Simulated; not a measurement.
# SrP, r2SCAN: a self-consistent calculation at fixed positions

Program: an electronic-structure code (development build), plane waves with its own PAW datasets. The cell is a known structure type with other elements put in, at an estimated volume. It was generated, and needn't be a real material.

## Input

Lengths are in Å, energies in eV and positions fractional. Keys for the starting density, mixing and convergence are left out.

```yaml
crystal:
  lattice:
    - [0.0, 2.707759, 2.707759]
    - [2.707759, 0.0, 2.707759]
    - [2.707759, 2.707759, 0.0]
  atoms:
    - { symbol: Sr, position: [0.0, 0.0, 0.0] }
    - { symbol: P, position: [0.5, 0.5, 0.5] }
kpoints:
  mp_grid: { grid: [6, 6, 6], shift: [0.0, 0.0, 0.0] }
magnetization:
  spin_polarized: false
scf:
  occupations: { method: fermi_dirac }
  lower_state_search: "off"
hamiltonian:
  pseudopotentials: { kind: paw }
  xc: r2scan
basis:
  ecutwfc: 500
```

## Result

- Free energy: -4314.1942 eV per cell, -2157.0971 eV per atom (its zero depends on the PAW datasets)
- Energy extrapolated to zero smearing: -4314.1688 eV per cell
- Valence electrons: 15
- k-points at the start of the run: 16
- Spin: not polarised

Electrons near each atom are the smooth valence density's integral over a sphere (radii in Å: Sr 1.40, P 1.39). The spheres may overlap, only waves up to 11 Å⁻¹ are summed, and the values aren't ionic charges.

| Atom | Electrons |
|---|---|
| Sr 1 | 8.45 |
| P 2 | 4.68 |

Long-wave Fourier components of the smooth valence density, as the integral over the cell of the density times exp(-iG·r), in electrons:

| h k l | d, Å | Re | Im |
|---|---|---|---|
| 0 0 1 | 3.127 | 2.91 | 0.00 |
| 0 1 0 | 3.127 | 2.91 | 0.00 |
| 1 0 0 | 3.127 | 2.91 | 0.00 |
| 1 1 1 | 3.127 | 2.91 | 0.00 |
| 0 1 1 | 2.708 | 5.53 | 0.00 |
| 1 0 1 | 2.708 | 5.53 | 0.00 |
| 1 1 0 | 2.708 | 5.53 | 0.00 |
| 0 1 -1 | 1.915 | 2.24 | 0.00 |
| 1 0 -1 | 1.915 | 2.24 | 0.00 |
| 1 1 2 | 1.915 | 2.24 | 0.00 |
| 1 2 1 | 1.915 | 2.24 | 0.00 |
| 1 -1 0 | 1.915 | 2.24 | 0.00 |
| 2 1 1 | 1.915 | 2.24 | 0.00 |
| 1 1 -1 | 1.633 | 1.32 | 0.00 |

This state isn't known to be the ground state.
